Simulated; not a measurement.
# O2Rb2Cu2, PBE: a self-consistent calculation at fixed positions

Program: an electronic-structure code (development build), plane waves with its own PAW datasets. The cell is a known structure type with other elements put in, at an estimated volume. It was generated, and needn't be a real material. It carries a charge of +1 e.

## Input

Lengths are in Å, energies in eV and positions fractional. Keys for the starting density, mixing and convergence are left out.

```yaml
crystal:
  lattice:
    - [-5.0629043, 0.0, 0.0]
    - [0.0, 0.0, 5.87221293]
    - [0.0, 5.09575504, 2.93610647]
  atoms:
    - { symbol: O, position: [0.75, 0.1337, 0.7342] }
    - { symbol: O, position: [0.25, 0.8679, 0.2658] }
    - { symbol: Rb, position: [0.75, 0.6725, 0.655] }
    - { symbol: Rb, position: [0.25, 0.3275, 0.345] }
    - { symbol: Cu, position: [0.0, 0.0062, 0.0] }
    - { symbol: Cu, position: [0.5, 0.0062, 0.0] }
kpoints:
  mp_grid: { grid: [4, 4, 4], shift: [0.5, 0.0, 0.5] }
magnetization:
  spin_polarized: true
  magnetic_field: 10.04
scf:
  occupations: { method: fermi_dirac }
hamiltonian:
  pseudopotentials: { kind: paw }
  xc: pbe
total_charge: 1
basis:
  ecutwfc: 420
```

## Result

- Free energy: -20925.4121 eV per cell, -3487.5687 eV per atom (its zero depends on the PAW datasets)
- Energy extrapolated to zero smearing: -20925.3623 eV per cell
- Valence electrons: 67
- k-points at the start of the run: 12
- Spin: collinear
- Total spin moment of the cell: about 0.8 μB

Electrons near each atom are the smooth valence density's integral over a sphere (radii in Å: O 0.95, Rb 1.40, Cu 1.40). The spheres may overlap, only waves up to 11 Å⁻¹ are summed, and the values aren't ionic charges. The spin moments are the program's own, from other spheres that don't overlap.

| Atom | Electrons | Spin moment, μB |
|---|---|---|
| O 1 | 5.55 | 0.16 |
| O 2 | 5.55 | 0.16 |
| Rb 3 | 7.42 | 0.00 |
| Rb 4 | 7.42 | 0.00 |
| Cu 5 | 18.94 | 0.24 |
| Cu 6 | 18.94 | 0.24 |

Long-wave Fourier components of the smooth valence density, as the integral over the cell of the density times exp(-iG·r), in electrons:

| h k l | d, Å | Re | Im |
|---|---|---|---|
| 0 0 1 | 5.096 | 25.5 | 0.00 |
| 0 1 0 | 5.088 | 35.4 | -1.37 |
| 0 1 1 | 5.088 | 35.4 | -1.37 |
| 1 0 1 | 3.592 | -18.4 | 0.00 |
| 1 0 -1 | 3.592 | 18.4 | 0.00 |
| 1 1 0 | 3.589 | -1.66 | -0.03 |
| 1 -1 0 | 3.589 | 1.66 | -0.03 |
| 1 1 1 | 3.589 | 1.66 | 0.03 |
| 1 -1 -1 | 3.589 | -1.66 | 0.03 |
| 0 1 2 | 2.941 | 29.7 | -1.08 |
| 0 1 -1 | 2.941 | 29.7 | -1.08 |
| 0 2 1 | 2.936 | 45.4 | -2.32 |
| 0 0 2 | 2.548 | 16.6 | 0.00 |
| 0 2 0 | 2.544 | 22.1 | -2.07 |

This state isn't known to be the ground state.
